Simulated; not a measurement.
# AgCl, r2SCANh: a self-consistent calculation at fixed positions

Program: an electronic-structure code (development build), plane waves with its own PAW datasets. The cell is strained, with displaced atoms. It was generated, and needn't be a real material.

## Input

Lengths are in Å, energies in eV and positions fractional. Keys for the starting density, mixing and convergence are left out.

```yaml
crystal:
  lattice:
    - [-0.054794, 2.65754, 2.78193]
    - [2.727941, 0.013856, 2.71328]
    - [2.816692, 2.677641, -0.074895]
  atoms:
    - { symbol: Ag, position: [0.990037, 0.996344, 0.024089] }
    - { symbol: Cl, position: [0.486246, 0.493098, 0.545436] }
kpoints:
  mp_grid: { grid: [4, 4, 3], shift: [0, 0, 0] }
magnetization:
  spin_polarized: false
scf:
  occupations: { method: gaussian, width: 0.0272 }
hamiltonian:
  pseudopotentials: { kind: paw }
  xc: r2scanh
basis:
  ecutwfc: 500
```

## Result

The hybrid ran on the mesh above. Its free energy and density were then corrected to a 6×6×6 mesh, by adding the change that an r2SCAN run showed between the two meshes.

- Free energy: -8688.4940 eV per cell, -4344.2470 eV per atom (its zero depends on the PAW datasets)
- Valence electrons: 26
- k-points at the start of the run: 26
- Spin: not polarised

Electrons near each atom are the smooth valence density's integral over a sphere (radii in Å: Ag 1.40, Cl 1.28). The spheres may overlap, only waves up to 11 Å⁻¹ are summed, and the values aren't ionic charges.

| Atom | Electrons |
|---|---|
| Ag 1 | 17.90 |
| Cl 2 | 6.26 |

Long-wave Fourier components of the smooth valence density, as its integral over the cell times exp(-iG·r), in electrons:

| h k l | d, Å | Re | Im |
|---|---|---|---|
| 0 0 1 | 3.239 | 9.47 | -0.92 |
| 1 0 0 | 3.207 | 9.43 | 0.50 |
| 1 1 1 | 3.129 | 9.36 | -0.28 |
| 0 1 0 | 3.107 | 9.32 | 0.14 |
| 0 1 1 | 2.797 | 15.0 | -2.30 |
| 1 1 0 | 2.782 | 15.1 | 1.43 |
| 1 0 1 | 2.660 | 14.4 | -1.60 |
| 1 0 -1 | 2.025 | 9.78 | 2.35 |
| 1 1 2 | 1.940 | 9.06 | -2.27 |
| 0 1 -1 | 1.925 | 9.05 | 1.78 |
| 1 2 1 | 1.924 | 9.20 | -0.48 |
| 2 1 1 | 1.921 | 9.21 | -0.11 |
| 1 -1 0 | 1.916 | 9.15 | 0.37 |
| 0 1 2 | 1.708 | 5.82 | -1.51 |

This state isn't known to be the ground state.
